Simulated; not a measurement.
# TbCr3B, r2SCANh: a self-consistent calculation at fixed positions

Program: an electronic-structure code (development build), plane waves with its own PAW datasets. The cell is a known structure type with other elements put in, at an estimated volume. It was generated, and needn't be a real material.

## Input

Lengths are in Å, energies in eV and positions fractional. Keys for the starting density, mixing and convergence are left out.

```yaml
crystal:
  lattice:
    - [4.1235802, 0.0, 0.0]
    - [0.0, 4.1235802, 0.0]
    - [0.0, 0.0, 4.1235802]
  atoms:
    - { symbol: Tb, position: [0.0, 0.0, 0.0], spin: 6.0 }
    - { symbol: Cr, position: [0.0, 0.5, 0.5], spin: -3.0 }
    - { symbol: Cr, position: [0.5, 0.0, 0.5], spin: 3.0 }
    - { symbol: Cr, position: [0.5, 0.5, 0.0], spin: -3.0 }
    - { symbol: B, position: [0.5, 0.5, 0.5] }
kpoints:
  mp_grid: { grid: [5, 5, 5], shift: [0, 0, 0] }
magnetization:
  spin_polarized: true
scf:
  occupations: { method: fermi_dirac, width: 0.0379 }
hamiltonian:
  pseudopotentials: { kind: paw }
  xc: r2scanh
basis:
  ecutwfc: 500
```

## Result

- Free energy: -20256.5026 eV per cell, -4051.3005 eV per atom (its zero depends on the PAW datasets)
- Energy extrapolated to zero smearing: -20256.5006 eV per cell
- Valence electrons: 64
- k-points at the start of the run: 18
- Spin: collinear
- Total spin moment of the cell: about 3.8 μB

Electrons near each atom are the smooth valence density's integral over a sphere (radii in Å: Tb 1.40, Cr 1.40, B 1.15). The spheres may overlap, only waves up to 11 Å⁻¹ are summed, and the values aren't ionic charges. The spin moments are the program's own, from other spheres that don't overlap.

| Atom | Electrons | Spin moment, μB |
|---|---|---|
| Tb 1 | 16.95 | 6.08 |
| Cr 2 | 13.67 | -2.40 |
| Cr 3 | 13.63 | 2.71 |
| Cr 4 | 13.67 | -2.40 |
| B 5 | 3.37 | 0.13 |

Long-wave Fourier components of the smooth valence density, as its integral over the cell times exp(-iG·r), in electrons:

| h k l | d, Å | Re | Im |
|---|---|---|---|
| 0 0 1 | 4.124 | 0.91 | 0.00 |
| 0 1 0 | 4.124 | 0.84 | 0.00 |
| 1 0 0 | 4.124 | 0.91 | 0.00 |
| 0 1 1 | 2.916 | 3.39 | 0.00 |
| 0 1 -1 | 2.916 | 3.39 | 0.00 |
| 1 0 1 | 2.916 | 3.40 | 0.00 |
| 1 0 -1 | 2.916 | 3.40 | 0.00 |
| 1 1 0 | 2.916 | 3.39 | 0.00 |
| 1 -1 0 | 2.916 | 3.39 | 0.00 |
| 1 1 1 | 2.381 | 31.8 | 0.00 |
| 1 1 -1 | 2.381 | 31.8 | 0.00 |
| 1 -1 1 | 2.381 | 31.8 | 0.00 |
| 1 -1 -1 | 2.381 | 31.8 | 0.00 |
| 0 0 2 | 2.062 | 28.9 | 0.00 |

This state isn't known to be the ground state. A hybrid can settle in a wrong state on a partly filled d or f shell, so these values are doubtful.
